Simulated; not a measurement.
# C2B2, PBEsol: a self-consistent calculation at fixed positions

Program: an electronic-structure code (development build), plane waves with its own PAW datasets. The cell is a known structure type with other elements put in, then strained and with its atoms displaced. It was generated, and needn't be a real material.

## Input

Lengths are in Å, energies in eV and positions fractional. Keys for the starting density, mixing and convergence are left out.

```yaml
crystal:
  lattice:
    - [2.73077, -0.0029, 0.001731]
    - [1.369222, -3.61566, 0.001058]
    - [-0.00171, 0.000143, -2.695642]
  atoms:
    - { symbol: C, position: [0.123181, 0.750377, 0.77716] }
    - { symbol: C, position: [0.872943, 0.275909, 0.186045] }
    - { symbol: B, position: [0.419709, 0.109685, 0.74391] }
    - { symbol: B, position: [0.644435, 0.830879, 0.277106] }
kpoints:
  mp_grid: { grid: [7, 5, 7], shift: [0.0, 0.5, 0.0] }
magnetization:
  spin_polarized: false
scf:
  occupations: { method: cold, width: 0.0189 }
  lower_state_search: "off"
hamiltonian:
  pseudopotentials: { kind: paw }
  xc: pbesol
basis:
  ecutwfc: 420
```

## Result

- Free energy: -789.5605 eV per cell, -197.3901 eV per atom (its zero depends on the PAW datasets)
- Energy extrapolated to zero smearing: -789.5605 eV per cell
- Valence electrons: 14
- k-points at the start of the run: 123
- Spin: not polarised

Electrons near each atom are the smooth valence density's integral over a sphere (radii in Å: C 1.06, B 1.15). The spheres may overlap, only waves up to 11 Å⁻¹ are summed, and the values aren't ionic charges.

| Atom | Electrons |
|---|---|
| C 1 | 3.74 |
| C 2 | 3.58 |
| B 3 | 3.42 |
| B 4 | 3.40 |

Long-wave Fourier components of the smooth valence density, as its integral over the cell times exp(-iG·r), in electrons:

| h k l | d, Å | Re | Im |
|---|---|---|---|
| 0 1 0 | 3.614 | 1.67 | 0.45 |
| 0 0 1 | 2.696 | 0.83 | 0.15 |
| 1 1 0 | 2.556 | 0.37 | -0.12 |
| 1 0 0 | 2.553 | 1.11 | 0.32 |
| 0 1 -1 | 2.161 | 1.47 | -0.79 |
| 0 1 1 | 2.161 | -1.87 | 0.01 |
| 1 1 -1 | 1.856 | 1.78 | -0.31 |
| 1 0 -1 | 1.855 | -1.23 | 0.10 |
| 1 1 1 | 1.854 | -0.96 | -0.05 |
| 1 0 1 | 1.853 | 2.08 | 0.05 |
| 1 2 0 | 1.809 | -1.90 | 0.13 |
| 0 2 0 | 1.807 | -1.70 | 0.27 |
| 1 -1 0 | 1.805 | -1.39 | -0.13 |
| 1 2 -1 | 1.502 | 0.39 | -0.04 |

This state isn't known to be the ground state.
